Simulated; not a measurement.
# ZrBi, PBEsol: a self-consistent calculation at fixed positions

Program: an electronic-structure code (development build), plane waves with its own PAW datasets. The cell is a known structure type with other elements put in, at an estimated volume, with no exact symmetry. It was generated, and needn't be a real material.

## Input

Lengths are in Å, energies in eV and positions fractional. Keys for the starting density, mixing and convergence are left out.

```yaml
crystal:
  lattice:
    - [-0.04443067, 2.95207306, 2.94508557]
    - [3.06153732, -0.05565076, 2.95630668]
    - [3.01540915, 2.917166, -0.00952259]
  atoms:
    - { symbol: Zr, position: [0.02433, 0.995377, 0.03509] }
    - { symbol: Bi, position: [0.500575, 0.449444, 0.547777] }
kpoints:
  mp_grid: { grid: [5, 5, 5], shift: [0.5, 0.0, 0.0] }
magnetization:
  spin_polarized: false
scf:
  occupations: { method: fermi_dirac }
  lower_state_search: "off"
hamiltonian:
  pseudopotentials: { kind: paw }
  xc: pbesol
basis:
  ecutwfc: 420
```

## Result

- Free energy: -16370.8849 eV per cell, -8185.4424 eV per atom (its zero depends on the PAW datasets)
- Energy extrapolated to zero smearing: -16370.8520 eV per cell
- Valence electrons: 27
- k-points at the start of the run: 63
- Spin: not polarised

Electrons near each atom are the smooth valence density's integral over a sphere (radii in Å: Zr 1.40, Bi 1.40). The spheres may overlap, only waves up to 11 Å⁻¹ are summed, and the values aren't ionic charges.

| Atom | Electrons |
|---|---|
| Zr 1 | 9.98 |
| Bi 2 | 13.13 |

Long-wave Fourier components of the smooth valence density, as its integral over the cell times exp(-iG·r), in electrons:

| h k l | d, Å | Re | Im |
|---|---|---|---|
| 0 1 0 | 3.497 | -1.85 | -2.70 |
| 1 0 0 | 3.479 | -2.39 | -1.02 |
| 0 0 1 | 3.428 | -2.05 | 1.20 |
| 1 1 1 | 3.413 | -2.68 | -2.43 |
| 0 1 1 | 3.060 | 13.9 | -1.01 |
| 1 0 1 | 2.961 | 12.8 | -4.42 |
| 1 1 0 | 2.955 | 13.0 | 1.66 |
| 1 -1 0 | 2.161 | 8.36 | -2.24 |
| 1 2 1 | 2.126 | 7.99 | 0.48 |
| 1 0 -1 | 2.125 | 8.18 | 1.66 |
| 0 1 -1 | 2.099 | 7.21 | 3.60 |
| 1 1 2 | 2.097 | 7.50 | -3.21 |
| 2 1 1 | 2.085 | 7.69 | -1.58 |
| 0 2 1 | 1.851 | -0.78 | -1.66 |

This state isn't known to be the ground state.
